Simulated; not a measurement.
# Bi2Cl4Cu2Se2, r2SCAN: a self-consistent calculation at fixed positions

Program: an electronic-structure code (development build), plane waves with its own PAW datasets. The cell is a crystal's, with a point defect. It was generated, and needn't be a real material.

## Input

Lengths are in Å, energies in eV and positions fractional. Keys for the starting density, mixing and convergence are left out.

```yaml
crystal:
  lattice:
    - [4.07127, -0.004338, -0.012177]
    - [2.042622, -6.552648, -0.019967]
    - [0.026377, -0.018662, -8.883328]
  atoms:
    - { symbol: Bi, position: [0.258511, 0.394658, 0.752995] }
    - { symbol: Bi, position: [0.727497, 0.596666, 0.235158] }
    - { symbol: Cl, position: [0.283504, 0.321288, 0.470126] }
    - { symbol: Cl, position: [0.559087, 0.758647, 0.939275] }
    - { symbol: Cu, position: [0.662466, 0.703385, 0.546831] }
    - { symbol: Cl, position: [0.36306, 0.303253, 0.072979] }
    - { symbol: Cu, position: [0.960666, 0.05896, 0.504255] }
    - { symbol: Cl, position: [0.980801, 0.997865, 0.013951] }
    - { symbol: Se, position: [0.881936, 0.15602, 0.743741] }
    - { symbol: Se, position: [0.038889, 0.871708, 0.257541] }
kpoints:
  mp_grid: { grid: [5, 3, 2], shift: [0.0, 0.0, 0.5] }
magnetization:
  spin_polarized: false
scf:
  occupations: { method: fermi_dirac }
  lower_state_search: "off"
hamiltonian:
  pseudopotentials: { kind: paw }
  xc: r2scan
basis:
  ecutwfc: 500
```

## Result

- Free energy: -53374.7818 eV per cell, -5337.4782 eV per atom (its zero depends on the PAW datasets)
- Energy extrapolated to zero smearing: -53374.7479 eV per cell
- Valence electrons: 128
- k-points at the start of the run: 15
- Spin: not polarised

Electrons near each atom are the smooth valence density's integral over a sphere (radii in Å: Bi 1.40, Cl 1.28, Cu 1.40, Se 1.40). The spheres may overlap, only waves up to 11 Å⁻¹ are summed, and the values aren't ionic charges.

| Atom | Electrons |
|---|---|
| Bi 1 | 12.78 |
| Bi 2 | 12.66 |
| Cl 3 | 6.27 |
| Cl 4 | 6.20 |
| Cu 5 | 18.07 |
| Cl 6 | 6.18 |
| Cu 7 | 18.44 |
| Cl 8 | 6.25 |
| Se 9 | 15.27 |
| Se 10 | 15.10 |

Long-wave Fourier components of the smooth valence density, as the integral over the cell of the density times exp(-iG·r), in electrons:

| h k l | d, Å | Re | Im |
|---|---|---|---|
| 0 0 1 | 8.883 | -23.6 | 3.65 |
| 0 1 0 | 6.550 | 10.9 | 3.46 |
| 0 1 1 | 5.283 | 18.7 | -5.27 |
| 0 1 -1 | 5.261 | -31.8 | -2.02 |
| 0 0 2 | 4.442 | -0.13 | -11.0 |
| 1 1 0 | 3.890 | 14.5 | -7.74 |
| 1 0 0 | 3.885 | 22.7 | 17.2 |
| 0 1 2 | 3.683 | 15.0 | 8.75 |
| 0 1 -2 | 3.669 | 10.1 | 2.81 |
| 1 1 1 | 3.572 | -2.48 | 8.40 |
| 1 0 1 | 3.566 | -9.05 | -17.2 |
| 1 1 -1 | 3.554 | -3.61 | 11.5 |
| 1 0 -1 | 3.554 | -9.99 | -8.68 |
| 0 2 0 | 3.275 | -6.87 | -11.5 |

This state isn't known to be the ground state.
